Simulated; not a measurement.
# Ca2IP, PBE: a self-consistent calculation at fixed positions

Program: an electronic-structure code (development build), plane waves with its own PAW datasets. The cell is strained, with displaced atoms. It was generated, and needn't be a real material.

## Input

Lengths are in Å, energies in eV and positions fractional. Keys for the starting density, mixing and convergence are left out.

```yaml
crystal:
  lattice:
    - [4.238998, -0.002035, 0.017927]
    - [-2.121262, 3.807267, -0.048772]
    - [-2.089321, 1.19088, 7.450097]
  atoms:
    - { symbol: Ca, position: [0.246469, 0.788323, 0.696088] }
    - { symbol: Ca, position: [0.797539, 0.241947, 0.310121] }
    - { symbol: I, position: [0.983315, 0.98087, 0.997799] }
    - { symbol: P, position: [0.486146, 0.492491, 0.48993] }
kpoints:
  mp_grid: { grid: [5, 5, 3], shift: [0.5, 0.5, 0.5] }
magnetization:
  spin_polarized: false
scf:
  occupations: { method: fermi_dirac }
  lower_state_search: "off"
hamiltonian:
  pseudopotentials: { kind: paw }
  xc: pbe
basis:
  ecutwfc: 420
```

## Result

- Free energy: -11907.9201 eV per cell, -2976.9800 eV per atom (its zero depends on the PAW datasets)
- Energy extrapolated to zero smearing: -11907.9201 eV per cell
- Valence electrons: 42
- k-points at the start of the run: 38
- Spin: not polarised

Electrons near each atom are the smooth valence density's integral over a sphere (radii in Å: Ca 1.40, I 1.40, P 1.39). The spheres may overlap, only waves up to 11 Å⁻¹ are summed, and the values aren't ionic charges.

| Atom | Electrons |
|---|---|
| Ca 1 | 8.40 |
| Ca 2 | 8.46 |
| I 3 | 15.15 |
| P 4 | 4.52 |

Long-wave Fourier components of the smooth valence density, as the integral over the cell of the density times exp(-iG·r), in electrons:

| h k l | d, Å | Re | Im |
|---|---|---|---|
| 0 0 1 | 7.471 | 4.75 | 0.04 |
| 0 1 0 | 3.765 | 11.0 | 1.11 |
| 0 0 2 | 3.736 | 4.88 | 1.09 |
| 1 0 0 | 3.651 | 11.1 | 0.70 |
| 1 -1 -1 | 3.645 | 9.72 | -0.30 |
| 0 1 1 | 3.581 | 1.74 | 3.30 |
| 1 -1 0 | 3.536 | 2.04 | 0.45 |
| 1 0 -1 | 3.518 | 1.70 | 2.59 |
| 0 1 -1 | 3.179 | 22.9 | 0.34 |
| 1 0 1 | 3.085 | 22.0 | -0.02 |
| 1 -1 -2 | 3.066 | 22.7 | -0.65 |
| 1 -1 1 | 2.881 | 14.9 | -0.59 |
| 0 1 2 | 2.872 | 13.9 | 0.39 |
| 1 0 -2 | 2.858 | 13.8 | 0.23 |

This state isn't known to be the ground state.
